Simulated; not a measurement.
# Ga4Rh2Y2, r2SCAN: a self-consistent calculation at fixed positions

Program: an electronic-structure code (development build), plane waves with its own PAW datasets. The cell is a known structure type with other elements put in, then strained and with its atoms displaced. It was generated, and needn't be a real material.

## Input

Lengths are in Å, energies in eV and positions fractional. Keys for the starting density, mixing and convergence are left out.

```yaml
crystal:
  lattice:
    - [4.180348, -0.030347, -0.014307]
    - [2.127088, -5.146957, -0.039006]
    - [0.022927, -0.041963, -6.587524]
  atoms:
    - { symbol: Ga, position: [0.336377, 0.302991, 0.950818] }
    - { symbol: Ga, position: [0.65138, 0.689669, 0.443126] }
    - { symbol: Ga, position: [0.639798, 0.715568, 0.058536] }
    - { symbol: Ga, position: [0.339219, 0.292262, 0.569427] }
    - { symbol: Rh, position: [0.791387, 0.403641, 0.747343] }
    - { symbol: Rh, position: [0.219965, 0.578692, 0.250437] }
    - { symbol: "Y", position: [0.069889, 0.862534, 0.747645] }
    - { symbol: "Y", position: [0.93312, 0.141155, 0.258004] }
kpoints:
  mp_grid: { grid: [5, 4, 3], shift: [0.0, 0.0, 0.0] }
magnetization:
  spin_polarized: false
scf:
  occupations: { method: tetrahedron }
  lower_state_search: "off"
hamiltonian:
  pseudopotentials: { kind: paw }
  xc: r2scan
basis:
  ecutwfc: 500
```

## Result

- Free energy: -35717.5804 eV per cell, -4464.6976 eV per atom (its zero depends on the PAW datasets)
- Valence electrons: 108
- k-points at the start of the run: 31
- Spin: not polarised

Electrons near each atom are the smooth valence density's integral over a sphere (radii in Å: Ga 1.40, Rh 1.40, Y 1.40). The spheres may overlap, only waves up to 11 Å⁻¹ are summed, and the values aren't ionic charges.

| Atom | Electrons |
|---|---|
| Ga 1 | 12.40 |
| Ga 2 | 12.40 |
| Ga 3 | 12.32 |
| Ga 4 | 12.42 |
| Rh 5 | 16.64 |
| Rh 6 | 16.62 |
| Y 7 | 8.89 |
| Y 8 | 8.87 |

Long-wave Fourier components of the smooth valence density, as its integral over the cell times exp(-iG·r), in electrons:

| h k l | d, Å | Re | Im |
|---|---|---|---|
| 0 0 1 | 6.587 | -0.39 | 0.21 |
| 0 1 0 | 5.131 | -27.4 | -1.54 |
| 0 1 1 | 4.073 | 18.1 | 1.34 |
| 0 1 -1 | 4.024 | -16.6 | -0.40 |
| 1 1 0 | 3.891 | -5.09 | -1.41 |
| 1 0 0 | 3.852 | -5.42 | -1.56 |
| 1 1 1 | 3.366 | 5.39 | 1.27 |
| 1 1 -1 | 3.334 | -7.39 | 1.51 |
| 1 0 1 | 3.327 | -7.60 | 0.13 |
| 1 0 -1 | 3.323 | 5.60 | -2.41 |
| 0 0 2 | 3.293 | -6.42 | -1.86 |
| 0 1 2 | 2.788 | 2.43 | 1.01 |
| 0 1 -2 | 2.756 | 4.43 | 1.62 |
| 1 2 0 | 2.666 | 19.0 | 0.44 |

This state isn't known to be the ground state.
